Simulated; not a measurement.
# Ce3Br, r2SCAN: a self-consistent calculation at fixed positions

Program: an electronic-structure code (development build), plane waves with its own PAW datasets. The cell is a slab in vacuum. It was generated, and needn't be a real material.

## Input

Lengths are in Å, energies in eV and positions fractional. Keys for the starting density, mixing and convergence are left out.

```yaml
crystal:
  lattice:
    - [4.993418, 0.0, 0.0]
    - [-0.208878, -5.003703, 0.0]
    - [0.0, 0.0, 13.445932]
  atoms:
    - { symbol: Ce, position: [0.010359, 0.480893, 0.285012] }
    - { symbol: Ce, position: [0.533253, 0.483188, 0.083057] }
    - { symbol: Ce, position: [0.529366, 0.97402, 0.286902] }
    - { symbol: Br, position: [0.052927, 0.015414, 0.093149] }
kpoints:
  mp_grid: { grid: [4, 4, 1], shift: [0.0, 0.0, 0.0] }
magnetization:
  spin_polarized: false
scf:
  occupations: { method: fermi_dirac }
  lower_state_search: standard
hamiltonian:
  pseudopotentials: { kind: paw }
  xc: r2scan
basis:
  ecutwfc: 500
```

## Result

- Free energy: -22559.7445 eV per cell, -5639.9361 eV per atom (its zero depends on the PAW datasets)
- Energy extrapolated to zero smearing: -22559.3521 eV per cell
- Valence electrons: 43
- k-points at the start of the run: 10
- Spin: not polarised

Electrons near each atom are the smooth valence density's integral over a sphere (radii in Å: Ce 1.40, Br 1.40). The spheres may overlap, only waves up to 11 Å⁻¹ are summed, and the values aren't ionic charges.

| Atom | Electrons |
|---|---|
| Ce 1 | 9.33 |
| Ce 2 | 9.31 |
| Ce 3 | 9.33 |
| Br 4 | 6.03 |

Long-wave Fourier components of the smooth valence density, as its integral over the cell times exp(-iG·r), in electrons:

| h k l | d, Å | Re | Im |
|---|---|---|---|
| 0 0 1 | 13.446 | 10.3 | -31.5 |
| 0 0 2 | 6.723 | -10.5 | -5.43 |
| 0 1 0 | 5.004 | -3.09 | -1.03 |
| 1 0 0 | 4.989 | -3.02 | 0.97 |
| 0 1 1 | 4.689 | -3.01 | 0.20 |
| 0 1 -1 | 4.689 | -2.30 | -2.59 |
| 1 0 1 | 4.678 | -1.74 | 1.09 |
| 1 0 -1 | 4.678 | -3.47 | -1.42 |
| 0 0 3 | 4.482 | 8.39 | -0.09 |
| 0 1 2 | 4.014 | -2.46 | 1.36 |
| 0 1 -2 | 4.014 | -0.20 | -2.94 |
| 1 0 2 | 4.006 | -2.02 | 1.35 |
| 1 0 -2 | 4.006 | -1.25 | -2.67 |
| 1 -1 0 | 3.609 | -1.70 | 0.29 |

This state isn't known to be the ground state.
